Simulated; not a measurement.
# BCs2C2, PBE with spin-orbit coupling: a self-consistent calculation at fixed positions

Program: an electronic-structure code (development build), plane waves with its own PAW datasets. The cell is a known structure type with other elements put in, then strained and with its atoms displaced. It was generated, and needn't be a real material.

## Input

Lengths are in Å, energies in eV and positions fractional. Keys for the starting density, mixing and convergence are left out.

```yaml
crystal:
  lattice:
    - [0.019905, 4.159786, 0.060822]
    - [4.014641, 0.019905, 0.061571]
    - [1.91847, 1.992245, -6.389419]
  atoms:
    - { symbol: B, position: [0.004092, 0.996905, 0.996617] }
    - { symbol: Cs, position: [0.335704, 0.34483, 0.301075] }
    - { symbol: Cs, position: [0.649956, 0.651029, 0.694741] }
    - { symbol: C, position: [0.144234, 0.131266, 0.721217] }
    - { symbol: C, position: [0.856756, 0.869616, 0.275794] }
kpoints:
  mp_grid: { grid: [5, 5, 3], shift: [0.5, 0.0, 0.0] }
magnetization:
  noncollinear: true
  spin_orbit: true
scf:
  occupations: { method: cold, width: 0.0208 }
hamiltonian:
  pseudopotentials: { kind: paw_fr }
  xc: pbe
basis:
  ecutwfc: 420
```

## Result

- Free energy: -11998.6635 eV per cell, -2399.7327 eV per atom (its zero depends on the PAW datasets)
- Energy extrapolated to zero smearing: -11998.6635 eV per cell
- Valence electrons: 29
- k-points at the start of the run: 38
- Spin: spinor wavefunctions, with every site's spin moment under 0.01 μB

Electrons near each atom are the smooth valence density's integral over a sphere (radii in Å: B 1.15, Cs 1.40, C 1.06). The spheres may overlap, only waves up to 11 Å⁻¹ are summed, and the values aren't ionic charges.

| Atom | Electrons |
|---|---|
| B 1 | 2.58 |
| Cs 2 | 6.76 |
| Cs 3 | 6.76 |
| C 4 | 3.41 |
| C 5 | 3.39 |

Long-wave Fourier components of the smooth valence density, as its integral over the cell times exp(-iG·r), in electrons:

| h k l | d, Å | Re | Im |
|---|---|---|---|
| 0 0 1 | 6.446 | -3.24 | -0.01 |
| 1 0 0 | 3.992 | 0.43 | -0.29 |
| 1 0 1 | 3.924 | 0.24 | -0.30 |
| 0 1 0 | 3.865 | 0.65 | -0.05 |
| 0 1 1 | 3.799 | 0.11 | -0.04 |
| 0 0 2 | 3.223 | -8.65 | -0.17 |
| 1 0 -1 | 3.033 | 3.04 | 0.17 |
| 0 1 -1 | 2.979 | 3.02 | 0.04 |
| 1 0 2 | 2.945 | 2.78 | 0.35 |
| 1 1 1 | 2.901 | 11.3 | 0.42 |
| 0 1 2 | 2.889 | 2.49 | 0.22 |
| 1 -1 0 | 2.875 | 11.1 | 0.12 |
| 1 1 0 | 2.688 | -1.36 | -0.10 |
| 1 -1 1 | 2.627 | -0.76 | -0.08 |

This state isn't known to be the ground state.
